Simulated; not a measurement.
# NiMn3N, r2SCAN with spin-orbit coupling: a self-consistent calculation at fixed positions

Program: an electronic-structure code (development build), plane waves with its own PAW datasets. The cell is strained, with displaced atoms. It was generated, and needn't be a real material.

## Input

Lengths are in Å, energies in eV and positions fractional. Keys for the starting density, mixing and convergence are left out.

```yaml
crystal:
  lattice:
    - [3.787569, 0.028832, -0.049898]
    - [0.028832, 4.065656, -0.041729]
    - [-0.049898, -0.041729, 3.806156]
  atoms:
    - { symbol: Ni, position: [0.006849, 0.006085, 0.994605], spin: 2, spin_axis: [-0.40341, -0.86992, 0.28374] }
    - { symbol: Mn, position: [0.003375, 0.467954, 0.494366], spin: 4.5, spin_axis: [-0.40341, -0.86992, 0.28374] }
    - { symbol: Mn, position: [0.510409, 0.971466, 0.524184], spin: 4.5, spin_axis: [-0.40341, -0.86992, 0.28374] }
    - { symbol: Mn, position: [0.498835, 0.502106, 0.996135], spin: 4.5, spin_axis: [-0.40341, -0.86992, 0.28374] }
    - { symbol: "N", position: [0.471969, 0.488562, 0.493269] }
kpoints:
  mp_grid: { grid: [5, 5, 5], shift: [0.5, 0.5, 0.5] }
magnetization:
  noncollinear: true
  spin_orbit: true
scf:
  occupations: { method: fermi_dirac }
hamiltonian:
  pseudopotentials: { kind: paw_fr }
  xc: r2scan
basis:
  ecutwfc: 500
```

## Result

- Free energy: -17938.4802 eV per cell, -3587.6960 eV per atom (its zero depends on the PAW datasets)
- Energy extrapolated to zero smearing: -17938.4303 eV per cell
- Valence electrons: 68
- k-points at the start of the run: 125
- Spin: spinor wavefunctions
- Total spin moment of the cell: about (-4.3, -9.4, 3.1) μB

Electrons near each atom are the smooth valence density's integral over a sphere (radii in Å: Ni 1.38, Mn 1.40, N 1.02). The spheres may overlap, only waves up to 11 Å⁻¹ are summed, and the values aren't ionic charges. The spin moments are the program's own, under a smooth weight round each atom that overlaps its neighbours', so an atom can show some of a neighbour's spin and they needn't add up to the total.

| Atom | Electrons | Spin moment (x, y, z), μB |
|---|---|---|
| Ni 1 | 17.59 | -0.33, -0.72, 0.23 |
| Mn 2 | 15.12 | -1.24, -2.67, 0.87 |
| Mn 3 | 14.66 | -1.35, -2.92, 0.95 |
| Mn 4 | 14.98 | -1.27, -2.74, 0.90 |
| N 5 | 5.31 | -0.34, -0.73, 0.24 |

Long-wave Fourier components of the smooth valence density, as the integral over the cell of the density times exp(-iG·r), in electrons:

| h k l | d, Å | Re | Im |
|---|---|---|---|
| 0 1 0 | 4.065 | -0.65 | -0.98 |
| 0 0 1 | 3.805 | -0.41 | 2.00 |
| 1 0 0 | 3.786 | -0.46 | -0.90 |
| 0 1 -1 | 2.807 | 6.77 | -2.10 |
| 1 1 0 | 2.790 | 6.45 | -3.25 |
| 1 -1 0 | 2.751 | 6.84 | 5.05 |
| 0 1 1 | 2.749 | 6.03 | 2.22 |
| 1 0 -1 | 2.719 | 6.17 | 1.00 |
| 1 0 1 | 2.650 | 5.89 | -1.92 |
| 1 1 -1 | 2.287 | 34.1 | 1.33 |
| 1 -1 -1 | 2.234 | 33.5 | -3.54 |
| 1 -1 1 | 2.224 | 32.9 | -4.43 |
| 1 1 1 | 2.215 | 33.5 | 0.35 |
| 0 2 0 | 2.032 | 34.5 | 4.98 |

A later search on this cell and these settings reached a state 22 meV per atom lower, so the state above isn't the ground state.
